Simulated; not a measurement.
# Cl6NaVRb2, PBE: a self-consistent calculation at fixed positions

Program: an electronic-structure code (development build), plane waves with its own PAW datasets. The cell is a known structure type with other elements put in, then strained and with its atoms displaced. It was generated, and needn't be a real material.

## Input

Lengths are in Å, energies in eV and positions fractional. Keys for the starting density, mixing and convergence are left out.

```yaml
crystal:
  lattice:
    - [0.039655, 4.797083, 4.923875]
    - [4.928178, 0.006147, 4.957383]
    - [4.910019, 4.812432, 0.024307]
  atoms:
    - { symbol: Cl, position: [0.76224, 0.239896, 0.236023] }
    - { symbol: Cl, position: [0.225636, 0.772446, 0.23269] }
    - { symbol: Cl, position: [0.226653, 0.765339, 0.773702] }
    - { symbol: Cl, position: [0.774404, 0.220204, 0.773048] }
    - { symbol: Cl, position: [0.240608, 0.229418, 0.759832] }
    - { symbol: Cl, position: [0.766515, 0.781708, 0.230333] }
    - { symbol: Na, position: [0.503902, 0.496336, 0.489947] }
    - { symbol: V, position: [0.000175, 0.016986, 0.995326] }
    - { symbol: Rb, position: [0.246558, 0.257971, 0.240871] }
    - { symbol: Rb, position: [0.75284, 0.746017, 0.747405] }
kpoints:
  mp_grid: { grid: [3, 3, 3], shift: [0.0, 0.5, 0.5] }
magnetization:
  spin_polarized: false
scf:
  occupations: { method: fermi_dirac }
  lower_state_search: "off"
hamiltonian:
  pseudopotentials: { kind: paw }
  xc: pbe
basis:
  ecutwfc: 420
```

## Result

- Free energy: -17425.6397 eV per cell, -1742.5640 eV per atom (its zero depends on the PAW datasets)
- Energy extrapolated to zero smearing: -17425.4743 eV per cell
- Valence electrons: 82
- k-points at the start of the run: 14
- Spin: not polarised

Electrons near each atom are the smooth valence density's integral over a sphere (radii in Å: Cl 1.28, Na 1.40, V 1.40, Rb 1.40). The spheres may overlap, only waves up to 11 Å⁻¹ are summed, and the values aren't ionic charges.

| Atom | Electrons |
|---|---|
| Cl 1 | 6.33 |
| Cl 2 | 6.34 |
| Cl 3 | 6.30 |
| Cl 4 | 6.36 |
| Cl 5 | 6.33 |
| Cl 6 | 6.31 |
| Na 7 | 8.43 |
| V 8 | 12.80 |
| Rb 9 | 7.46 |
| Rb 10 | 7.46 |

Long-wave Fourier components of the smooth valence density, as its integral over the cell times exp(-iG·r), in electrons:

| h k l | d, Å | Re | Im |
|---|---|---|---|
| 1 1 1 | 5.656 | 7.22 | -1.38 |
| 0 1 0 | 5.647 | 7.30 | -1.33 |
| 0 0 1 | 5.620 | 7.35 | -0.23 |
| 1 0 0 | 5.596 | 7.41 | 0.20 |
| 1 1 0 | 4.928 | 16.7 | 0.04 |
| 0 1 1 | 4.899 | 16.6 | 0.04 |
| 1 0 1 | 4.802 | 16.8 | 0.44 |
| 1 2 1 | 3.495 | 17.8 | 0.02 |
| 1 0 -1 | 3.454 | 17.7 | -1.19 |
| 0 1 -1 | 3.442 | 17.9 | -1.68 |
| 1 1 2 | 3.437 | 17.6 | 1.55 |
| 2 1 1 | 3.436 | 17.8 | 0.37 |
| 1 -1 0 | 3.422 | 17.8 | 0.63 |
| 1 2 0 | 2.973 | 0.65 | -1.62 |

This state isn't known to be the ground state.
